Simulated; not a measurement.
# Pt2O2S2La2, r2SCAN: a self-consistent calculation at fixed positions

Program: an electronic-structure code (development build), plane waves with its own PAW datasets. The cell is a known structure type with other elements put in, at an estimated volume, with no exact symmetry. It was generated, and needn't be a real material.

## Input

Lengths are in Å, energies in eV and positions fractional. Keys for the starting density, mixing and convergence are left out.

```yaml
crystal:
  lattice:
    - [3.86157017, -0.0003865, 0.00516985]
    - [-0.0003865, 3.91295434, -0.02557346]
    - [0.01153776, -0.05707594, 8.34149404]
  atoms:
    - { symbol: Pt, position: [0.748032, 0.245261, 0.501658] }
    - { symbol: Pt, position: [0.230333, 0.761237, 0.501146] }
    - { symbol: O, position: [0.754336, 0.244084, 0.003562] }
    - { symbol: O, position: [0.250122, 0.753548, 0.001613] }
    - { symbol: S, position: [0.249885, 0.2455, 0.692928] }
    - { symbol: S, position: [0.743466, 0.741648, 0.308068] }
    - { symbol: La, position: [0.257146, 0.251896, 0.130405] }
    - { symbol: La, position: [0.755314, 0.747327, 0.864776] }
kpoints:
  mp_grid: { grid: [5, 5, 2], shift: [0.0, 0.5, 0.5] }
magnetization:
  spin_polarized: false
scf:
  occupations: { method: fermi_dirac, width: 0.1254 }
  lower_state_search: "off"
hamiltonian:
  pseudopotentials: { kind: paw }
  xc: r2scan
basis:
  ecutwfc: 500
```

## Result

- Free energy: -40560.9752 eV per cell, -5070.1219 eV per atom (its zero depends on the PAW datasets)
- Energy extrapolated to zero smearing: -40560.8272 eV per cell
- Valence electrons: 82
- k-points at the start of the run: 25
- Spin: not polarised

Electrons near each atom are the smooth valence density's integral over a sphere (radii in Å: Pt 1.40, O 0.95, S 1.32, La 1.40). The spheres may overlap, only waves up to 11 Å⁻¹ are summed, and the values aren't ionic charges.

| Atom | Electrons |
|---|---|
| Pt 1 | 17.13 |
| Pt 2 | 17.13 |
| O 3 | 5.89 |
| O 4 | 5.89 |
| S 5 | 5.54 |
| S 6 | 5.51 |
| La 7 | 8.57 |
| La 8 | 8.50 |

Long-wave Fourier components of the smooth valence density, as its integral over the cell times exp(-iG·r), in electrons:

| h k l | d, Å | Re | Im |
|---|---|---|---|
| 0 0 1 | 8.341 | -13.0 | 0.30 |
| 0 0 2 | 4.170 | 30.7 | -0.84 |
| 0 1 0 | 3.913 | 1.38 | -0.04 |
| 1 0 0 | 3.862 | 1.39 | 0.09 |
| 0 1 -1 | 3.561 | 0.53 | -0.36 |
| 0 1 1 | 3.524 | -2.56 | 0.12 |
| 1 0 1 | 3.508 | -2.71 | 0.20 |
| 1 0 -1 | 3.501 | 0.21 | -0.68 |
| 0 1 -2 | 2.873 | 12.1 | -0.06 |
| 1 0 2 | 2.837 | -8.80 | 0.06 |
| 0 1 2 | 2.835 | -9.12 | -0.35 |
| 1 0 -2 | 2.830 | 11.4 | -0.31 |
| 0 0 3 | 2.780 | -13.2 | -0.18 |
| 1 -1 0 | 2.749 | -17.1 | -1.96 |

This state isn't known to be the ground state.
